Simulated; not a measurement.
# AuNi, PBE: a self-consistent calculation at fixed positions

Program: an electronic-structure code (development build), plane waves with its own PAW datasets. The cell is a known structure type with other elements put in, then strained and with its atoms displaced. It was generated, and needn't be a real material.

## Input

Lengths are in Å, energies in eV and positions fractional. Keys for the starting density, mixing and convergence are left out.

```yaml
crystal:
  lattice:
    - [2.724267, 0.002566, 0.035935]
    - [0.002566, 2.760195, -0.014093]
    - [0.0471, -0.018472, 3.637245]
  atoms:
    - { symbol: Au, position: [0.050498, 0.019644, 0.989559] }
    - { symbol: Ni, position: [0.47166, 0.473108, 0.397342] }
kpoints:
  mp_grid: { grid: [7, 6, 5], shift: [0.5, 0.0, 0.0] }
magnetization:
  spin_polarized: false
scf:
  occupations: { method: gaussian, width: 0.0106 }
  lower_state_search: "off"
hamiltonian:
  pseudopotentials: { kind: paw }
  xc: pbe
basis:
  ecutwfc: 420
```

## Result

- Free energy: -18988.0025 eV per cell, -9494.0013 eV per atom (its zero depends on the PAW datasets)
- Energy extrapolated to zero smearing: -18988.0024 eV per cell
- Valence electrons: 37
- k-points at the start of the run: 106
- Spin: not polarised

Electrons near each atom are the smooth valence density's integral over a sphere (radii in Å: Au 1.40, Ni 1.38). The spheres may overlap, only waves up to 11 Å⁻¹ are summed, and the values aren't ionic charges.

| Atom | Electrons |
|---|---|
| Au 1 | 18.20 |
| Ni 2 | 17.99 |

Long-wave Fourier components of the smooth valence density, as its integral over the cell times exp(-iG·r), in electrons:

| h k l | d, Å | Re | Im |
|---|---|---|---|
| 0 0 1 | 3.636 | 1.68 | -8.01 |
| 0 1 0 | 2.760 | -2.15 | -3.54 |
| 1 0 0 | 2.724 | -2.63 | -5.64 |
| 0 1 -1 | 2.209 | 18.1 | -6.74 |
| 1 0 1 | 2.208 | 15.6 | 6.26 |
| 0 1 1 | 2.188 | 15.8 | 7.72 |
| 1 0 -1 | 2.153 | 17.2 | -7.96 |
| 1 1 0 | 1.941 | 15.7 | 0.64 |
| 1 -1 0 | 1.937 | 16.7 | -1.19 |
| 0 0 2 | 1.818 | 8.49 | 10.0 |
| 1 -1 1 | 1.728 | -2.02 | -6.28 |
| 1 1 1 | 1.720 | -0.10 | -9.60 |
| 1 1 -1 | 1.704 | -4.15 | 0.15 |
| 1 -1 -1 | 1.691 | -2.33 | 4.04 |

This state isn't known to be the ground state.
